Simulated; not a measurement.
# CaTl3, HSE06: a self-consistent calculation at fixed positions

Program: an electronic-structure code (development build), plane waves with its own PAW datasets. The cell is strained, with displaced atoms. It was generated, and needn't be a real material.

## Input

Lengths are in Å, energies in eV and positions fractional. Keys for the starting density, mixing and convergence are left out.

```yaml
crystal:
  lattice:
    - [4.669425, -0.019054, -0.018402]
    - [-0.019054, 4.767406, -7.9e-05]
    - [-0.018402, -7.9e-05, 4.741986]
  atoms:
    - { symbol: Ca, position: [0.056949, 0.933726, 0.992436] }
    - { symbol: Tl, position: [0.007229, 0.433899, 0.480318] }
    - { symbol: Tl, position: [0.432607, 0.015897, 0.584586] }
    - { symbol: Tl, position: [0.429949, 0.503417, 0.032068] }
kpoints:
  mp_grid: { grid: [2, 2, 2], shift: [0, 0, 0] }
magnetization:
  spin_polarized: false
scf:
  occupations: { method: fermi_dirac, width: 0.0487 }
hamiltonian:
  pseudopotentials: { kind: paw }
  xc: hse06
basis:
  ecutwfc: 420
```

## Result

The hybrid ran on the mesh above. Its free energy and density were then corrected to a 4×4×4 mesh, by adding the change that a PBE run showed between the two meshes.

- Free energy: -36159.8681 eV per cell, -9039.9670 eV per atom (its zero depends on the PAW datasets)
- Valence electrons: 49
- k-points at the start of the run: 8
- Spin: not polarised

Electrons near each atom are the smooth valence density's integral over a sphere (radii in Å: Ca 1.40, Tl 1.40). The spheres may overlap, only waves up to 11 Å⁻¹ are summed, and the values aren't ionic charges.

| Atom | Electrons |
|---|---|
| Ca 1 | 8.58 |
| Tl 2 | 11.38 |
| Tl 3 | 11.41 |
| Tl 4 | 11.39 |

Long-wave Fourier components of the smooth valence density, as its integral over the cell times exp(-iG·r), in electrons:

| h k l | d, Å | Re | Im |
|---|---|---|---|
| 0 1 0 | 4.767 | -2.21 | -1.67 |
| 0 0 1 | 4.742 | -1.13 | 2.19 |
| 1 0 0 | 4.669 | -1.02 | -11.3 |
| 0 1 -1 | 3.362 | -1.54 | -0.22 |
| 0 1 1 | 3.362 | -1.70 | 13.0 |
| 1 -1 0 | 3.349 | -2.43 | -1.23 |
| 1 0 -1 | 3.340 | -3.83 | 0.56 |
| 1 1 0 | 3.322 | -1.41 | -1.82 |
| 1 0 1 | 3.314 | -1.77 | -5.11 |
| 1 -1 -1 | 2.743 | 16.6 | 2.10 |
| 1 -1 1 | 2.729 | 21.8 | -3.86 |
| 1 1 -1 | 2.728 | 20.1 | 9.84 |
| 1 1 1 | 2.714 | 22.4 | 3.52 |
| 0 2 0 | 2.384 | 16.5 | 5.82 |

This state isn't known to be the ground state.
